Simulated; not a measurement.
# C3BH7, PBE: a self-consistent calculation at fixed positions

Program: an electronic-structure code (development build), plane waves with its own PAW datasets. The system is an isolated atom, molecule or cluster in a periodic box.

## Input

Lengths are in Å, energies in eV and positions fractional. Keys for the starting density, mixing and convergence are left out.

```yaml
crystal:
  lattice:
    - [11.580633, 0.0, 0.0]
    - [0.0, 11.385336, 0.0]
    - [0.0, 0.0, 10.514005]
  atoms:
    - { symbol: C, position: [0.55208419, 0.409555343, 0.444885257] }
    - { symbol: C, position: [0.582346569, 0.496637496, 0.54363351] }
    - { symbol: C, position: [0.507725398, 0.605859593, 0.531091435] }
    - { symbol: B, position: [0.399458864, 0.631828743, 0.569611168] }
    - { symbol: H, position: [0.585600567, 0.424525314, 0.355469304] }
    - { symbol: H, position: [0.458563698, 0.416235191, 0.429673677] }
    - { symbol: H, position: [0.569855173, 0.328264883, 0.486688956] }
    - { symbol: H, position: [0.677270999, 0.511121183, 0.545952599] }
    - { symbol: H, position: [0.560043695, 0.475952464, 0.644530696] }
    - { symbol: H, position: [0.559762251, 0.671735117, 0.469855529] }
    - { symbol: H, position: [0.322729001, 0.63542687, 0.607212166] }
kpoints:
  mp_grid: { grid: [1, 1, 1], shift: [0.0, 0.0, 0.0] }
magnetization:
  spin_polarized: false
scf:
  occupations: { method: fermi_dirac }
  lower_state_search: "off"
hamiltonian:
  pseudopotentials: { kind: paw }
  xc: pbe
basis:
  ecutwfc: 420
```

## Result

- Free energy: -1017.3360 eV per cell, -92.4851 eV per atom (its zero depends on the PAW datasets)
- Energy extrapolated to zero smearing: -1017.3360 eV per cell
- Valence electrons: 22
- k-points at the start of the run: 1
- Spin: not polarised

Electrons near each atom are the smooth valence density's integral over a sphere (radii in Å: C 1.06, B 1.15, H 0.66). The spheres may overlap, only waves up to 11 Å⁻¹ are summed, and the values aren't ionic charges.

| Atom | Electrons |
|---|---|
| C 1 | 4.81 |
| C 2 | 4.66 |
| C 3 | 4.47 |
| B 4 | 3.60 |
| H 5 | 0.95 |
| H 6 | 0.87 |
| H 7 | 0.94 |
| H 8 | 0.86 |
| H 9 | 0.86 |
| H 10 | 0.77 |
| H 11 | 0.98 |

Long-wave Fourier components of the smooth valence density, as its integral over the cell times exp(-iG·r), in electrons:

| h k l | d, Å | Re | Im |
|---|---|---|---|
| 1 0 0 | 11.581 | -18.5 | 3.03 |
| 0 1 0 | 11.385 | -17.2 | 2.05 |
| 0 0 1 | 10.514 | -19.2 | 1.87 |
| 1 1 0 | 8.119 | 17.0 | -4.46 |
| 1 -1 0 | 8.119 | 12.0 | -1.71 |
| 1 0 1 | 7.784 | 17.1 | -3.93 |
| 1 0 -1 | 7.784 | 15.4 | -1.68 |
| 0 1 1 | 7.724 | 12.3 | -3.36 |
| 0 1 -1 | 7.724 | 17.8 | -0.37 |
| 1 1 1 | 6.426 | -12.8 | 5.53 |
| 1 1 -1 | 6.426 | -16.6 | 2.62 |
| 1 -1 1 | 6.426 | -13.2 | 1.88 |
| 1 -1 -1 | 6.426 | -8.12 | 1.04 |
| 2 0 0 | 5.790 | 10.8 | -5.36 |

This state isn't known to be the ground state.
